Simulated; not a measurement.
# Mg2C2O6, r2SCAN: a self-consistent calculation at fixed positions

Program: an electronic-structure code (development build), plane waves with its own PAW datasets. The cell is a slab in vacuum. It was generated, and needn't be a real material.

## Input

Lengths are in Å, energies in eV and positions fractional. Keys for the starting density, mixing and convergence are left out.

```yaml
crystal:
  lattice:
    - [7.201226, 0.0, 0.0]
    - [-0.006034, 4.525828, 0.0]
    - [0.0, 0.0, 18.6135324]
  atoms:
    - { symbol: Mg, position: [0.196645, 0.773305, 0.49871672] }
    - { symbol: Mg, position: [0.705932, 0.774613, 0.50048805] }
    - { symbol: C, position: [0.454144, 0.250155, 0.50039816] }
    - { symbol: C, position: [0.950413, 0.259694, 0.49942867] }
    - { symbol: O, position: [0.560683, 0.098007, 0.54334299] }
    - { symbol: O, position: [0.468765, 0.531803, 0.49939834] }
    - { symbol: O, position: [0.344492, 0.118986, 0.45665701] }
    - { symbol: O, position: [0.833487, 0.386115, 0.45826124] }
    - { symbol: O, position: [0.940642, 0.977036, 0.50230736] }
    - { symbol: O, position: [0.055698, 0.39749, 0.53618708] }
kpoints:
  mp_grid: { grid: [3, 4, 1], shift: [0.5, 0.0, 0.0] }
magnetization:
  spin_polarized: false
scf:
  occupations: { method: fermi_dirac }
  lower_state_search: "off"
hamiltonian:
  pseudopotentials: { kind: paw }
  xc: r2scan
efield:
  axis: 3
  dipole_correction: true
  amplitude: -0.286
basis:
  ecutwfc: 500
```

## Result

- Free energy: -7770.6647 eV per cell, -777.0665 eV per atom (its zero depends on the PAW datasets)
- Energy extrapolated to zero smearing: -7770.6647 eV per cell
- Valence electrons: 64
- k-points at the start of the run: 7
- Spin: not polarised

Electrons near each atom are the smooth valence density's integral over a sphere (radii in Å: Mg 1.40, C 1.06, O 0.95). The spheres may overlap, only waves up to 11 Å⁻¹ are summed, and the values aren't ionic charges.

| Atom | Electrons |
|---|---|
| Mg 1 | 9.07 |
| Mg 2 | 9.49 |
| C 3 | 5.93 |
| C 4 | 6.44 |
| O 5 | 5.98 |
| O 6 | 6.03 |
| O 7 | 6.00 |
| O 8 | 6.01 |
| O 9 | 6.09 |
| O 10 | 6.14 |

Long-wave Fourier components of the smooth valence density, as its integral over the cell times exp(-iG·r), in electrons:

| h k l | d, Å | Re | Im |
|---|---|---|---|
| 0 0 1 | 18.613 | -62.5 | -0.17 |
| 0 0 2 | 9.307 | 58.2 | 0.29 |
| 1 0 0 | 7.201 | -0.15 | 1.68 |
| 1 0 1 | 6.716 | -0.18 | -1.71 |
| 1 0 -1 | 6.716 | 0.31 | -1.57 |
| 0 0 3 | 6.205 | -51.7 | -0.35 |
| 1 0 2 | 5.695 | 0.64 | 1.62 |
| 1 0 -2 | 5.695 | -0.27 | 1.43 |
| 1 0 3 | 4.700 | -1.12 | -1.40 |
| 1 0 -3 | 4.700 | 0.07 | -1.29 |
| 0 0 4 | 4.653 | 44.0 | 0.31 |
| 0 1 0 | 4.526 | 2.28 | -1.52 |
| 0 1 1 | 4.398 | -2.51 | 1.26 |
| 0 1 -1 | 4.398 | -1.90 | 0.62 |

This state isn't known to be the ground state.
